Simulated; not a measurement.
# W4Mg4, r2SCAN: a self-consistent calculation at fixed positions

Program: an electronic-structure code (development build), plane waves with its own PAW datasets. The cell is strained, with displaced atoms. It was generated, and needn't be a real material.

## Input

Lengths are in Å, energies in eV and positions fractional. Keys for the starting density, mixing and convergence are left out.

```yaml
crystal:
  lattice:
    - [4.851923, 0.083514, -4.90828]
    - [0.056862, 5.827538, -0.042315]
    - [4.784567, 0.010519, 4.7887]
  atoms:
    - { symbol: W, position: [0.377472, 0.169637, 0.621138] }
    - { symbol: W, position: [0.870795, 0.197462, 0.117532] }
    - { symbol: W, position: [0.136693, 0.819479, 0.862615] }
    - { symbol: W, position: [0.617182, 0.816838, 0.381137] }
    - { symbol: Mg, position: [0.118582, 0.660493, 0.382961] }
    - { symbol: Mg, position: [0.616022, 0.669062, 0.874642] }
    - { symbol: Mg, position: [0.367091, 0.323738, 0.123934] }
    - { symbol: Mg, position: [0.882672, 0.309715, 0.62207] }
kpoints:
  mp_grid: { grid: [3, 3, 3], shift: [0.0, 0.5, 0.0] }
magnetization:
  spin_polarized: false
scf:
  occupations: { method: methfessel_paxton, width: 0.0182 }
  lower_state_search: "off"
hamiltonian:
  pseudopotentials: { kind: paw }
  xc: r2scan
basis:
  ecutwfc: 500
```

## Result

- Free energy: -49271.5001 eV per cell, -6158.9375 eV per atom (its zero depends on the PAW datasets)
- Energy extrapolated to zero smearing: -49271.5002 eV per cell
- Valence electrons: 96
- k-points at the start of the run: 14
- Spin: not polarised

Electrons near each atom are the smooth valence density's integral over a sphere (radii in Å: W 1.40, Mg 1.40). The spheres may overlap, only waves up to 11 Å⁻¹ are summed, and the values aren't ionic charges.

| Atom | Electrons |
|---|---|
| W 1 | 11.73 |
| W 2 | 11.69 |
| W 3 | 11.71 |
| W 4 | 11.71 |
| Mg 5 | 8.61 |
| Mg 6 | 8.60 |
| Mg 7 | 8.61 |
| Mg 8 | 8.61 |

Long-wave Fourier components of the smooth valence density, as its integral over the cell times exp(-iG·r), in electrons:

| h k l | d, Å | Re | Im |
|---|---|---|---|
| 1 0 0 | 6.900 | -0.91 | -1.44 |
| 0 0 1 | 6.769 | -1.24 | 1.46 |
| 0 1 0 | 5.826 | 2.96 | -0.96 |
| 1 0 -1 | 4.847 | -1.46 | 0.14 |
| 1 0 1 | 4.817 | 9.02 | 0.40 |
| 1 1 0 | 4.505 | -0.39 | -2.62 |
| 0 1 1 | 4.423 | -2.74 | 0.90 |
| 0 1 -1 | 4.408 | -0.07 | -3.55 |
| 1 -1 0 | 4.399 | -2.70 | 1.56 |
| 1 1 -1 | 3.753 | 5.63 | -3.52 |
| 1 1 1 | 3.748 | 29.7 | 1.42 |
| 1 -1 -1 | 3.700 | -4.15 | 0.04 |
| 1 -1 1 | 3.678 | 27.9 | -0.22 |
| 2 0 0 | 3.450 | 0.85 | 0.12 |

This state isn't known to be the ground state.
